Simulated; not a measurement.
# Ni2F4, PBE +U: a self-consistent calculation at fixed positions

Program: an electronic-structure code (development build), plane waves with its own PAW datasets. The cell matches entry 9009077 of the Crystallography Open Database, at 1.035 times its volume per atom.

## Input

Lengths are in Å, energies in eV and positions fractional. Keys for the starting density, mixing and convergence are left out.

```yaml
crystal:
  lattice:
    - [4.70468795, 0.0, 0.0]
    - [0.0, 4.70468795, 0.0]
    - [0.0, 0.0, 3.11946325]
  atoms:
    - { symbol: Ni, position: [0.0, 0.0, 0.0] }
    - { symbol: Ni, position: [0.5, 0.5, 0.5] }
    - { symbol: F, position: [0.302, 0.302, 0.0] }
    - { symbol: F, position: [0.198, 0.802, 0.5] }
    - { symbol: F, position: [0.698, 0.698, 0.0] }
    - { symbol: F, position: [0.802, 0.198, 0.5] }
kpoints:
  mp_grid: { grid: [4, 4, 6], shift: [0.5, 0.5, 0.5] }
magnetization:
  spin_polarized: true
scf:
  occupations: { method: fermi_dirac, width: 0.0564 }
hamiltonian:
  pseudopotentials: { kind: paw }
  xc: pbe
  hubbard:
    projectors: all-electron-ortho-atomic
    sites: [{ species: Ni, l: d, u_eff: 1.63 }]
basis:
  ecutwfc: 420
```

## Result

- Free energy: -14911.5889 eV per cell, -2485.2648 eV per atom (its zero depends on the PAW datasets)
- Energy extrapolated to zero smearing: -14911.5889 eV per cell
- Valence electrons: 64
- k-points at the start of the run: 48 (the crystal's symmetry wasn't imposed)
- Spin: collinear
- Total spin moment of the cell: about 0.0 μB

Electrons near each atom are the smooth valence density's integral over a sphere (radii in Å: Ni 1.38, F 0.96). The spheres may overlap, only waves up to 11 Å⁻¹ are summed, and the values aren't ionic charges. The spin moments are the program's own, from other spheres that don't overlap.

| Atom | Electrons | Spin moment, μB |
|---|---|---|
| Ni 1 | 17.50 | -1.67 |
| Ni 2 | 17.50 | 1.67 |
| F 3 | 6.73 | 0.04 |
| F 4 | 6.73 | -0.04 |
| F 5 | 6.73 | 0.04 |
| F 6 | 6.73 | -0.04 |

Long-wave Fourier components of the smooth valence density, as its integral over the cell times exp(-iG·r), in electrons:

| h k l | d, Å | Re | Im |
|---|---|---|---|
| 1 1 0 | 3.327 | 30.3 | 0.00 |
| 1 -1 0 | 3.327 | 30.3 | 0.00 |
| 0 1 1 | 2.600 | 18.6 | 0.00 |
| 0 1 -1 | 2.600 | 18.6 | 0.00 |
| 1 0 1 | 2.600 | 18.6 | 0.00 |
| 1 0 -1 | 2.600 | 18.6 | 0.00 |
| 0 2 0 | 2.352 | 8.87 | 0.00 |
| 2 0 0 | 2.352 | 8.87 | 0.00 |
| 1 1 1 | 2.276 | -16.2 | 0.00 |
| 1 1 -1 | 2.276 | -16.2 | 0.00 |
| 1 -1 1 | 2.276 | 16.2 | 0.00 |
| 1 -1 -1 | 2.276 | 16.2 | 0.00 |
| 1 2 0 | 2.104 | 9.67 | 0.00 |
| 1 -2 0 | 2.104 | -9.67 | 0.00 |

This state isn't known to be the ground state.
